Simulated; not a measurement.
# OH2, a composed functional: a self-consistent calculation at fixed positions

Program: an electronic-structure code (development build), plane waves with its own PAW datasets. The system is an isolated atom, molecule or cluster in a periodic box.

## Input

Lengths are in Å, energies in eV and positions fractional. Keys for the starting density, mixing and convergence are left out.

```yaml
crystal:
  lattice:
    - [10.89824, 0.0, 0.0]
    - [0.0, 11.133225, 0.0]
    - [0.0, 0.0, 11.241228]
  atoms:
    - { symbol: O, position: [0.465399307, 0.52513355, 0.495560489] }
    - { symbol: H, position: [0.469212498, 0.455576283, 0.548800764] }
    - { symbol: H, position: [0.534600693, 0.544423717, 0.451199236] }
kpoints:
  mp_grid: { grid: [1, 1, 1], shift: [0, 0, 0] }
magnetization:
  spin_polarized: false
scf:
  occupations: { method: gaussian, width: 0.0181 }
hamiltonian:
  pseudopotentials: { kind: paw }
  xc:
    exchange: pbe
    correlation: pbe
    exx: { coeff: 0.109, omega: 0.208 }
basis:
  ecutwfc: 420
```

## Result

- Free energy: -599.0092 eV per cell, -199.6697 eV per atom (its zero depends on the PAW datasets)
- Valence electrons: 8
- k-points at the start of the run: 1
- Spin: not polarised

Electrons near each atom are the smooth valence density's integral over a sphere (radii in Å: O 0.95, H 0.66). The spheres may overlap, only waves up to 11 Å⁻¹ are summed, and the values aren't ionic charges.

| Atom | Electrons |
|---|---|
| O 1 | 6.00 |
| H 2 | 1.01 |
| H 3 | 1.15 |

Long-wave Fourier components of the smooth valence density, as its integral over the cell times exp(-iG·r), in electrons:

| h k l | d, Å | Re | Im |
|---|---|---|---|
| 0 0 1 | 11.241 | -7.71 | -0.18 |
| 0 1 0 | 11.133 | -7.64 | 1.02 |
| 1 0 0 | 10.898 | -7.58 | -1.38 |
| 0 1 1 | 7.910 | 7.47 | -0.81 |
| 0 1 -1 | 7.910 | 7.28 | -1.17 |
| 1 0 1 | 7.825 | 7.33 | 1.51 |
| 1 0 -1 | 7.825 | 7.30 | 1.18 |
| 1 1 0 | 7.788 | 7.40 | 0.36 |
| 1 -1 0 | 7.788 | 7.09 | 2.29 |
| 1 1 1 | 6.402 | -7.25 | -0.52 |
| 1 1 -1 | 6.402 | -7.05 | -0.18 |
| 1 -1 1 | 6.402 | -6.76 | -2.38 |
| 1 -1 -1 | 6.402 | -6.91 | -2.06 |
| 0 0 2 | 5.621 | 6.93 | 0.33 |

This state isn't known to be the ground state.
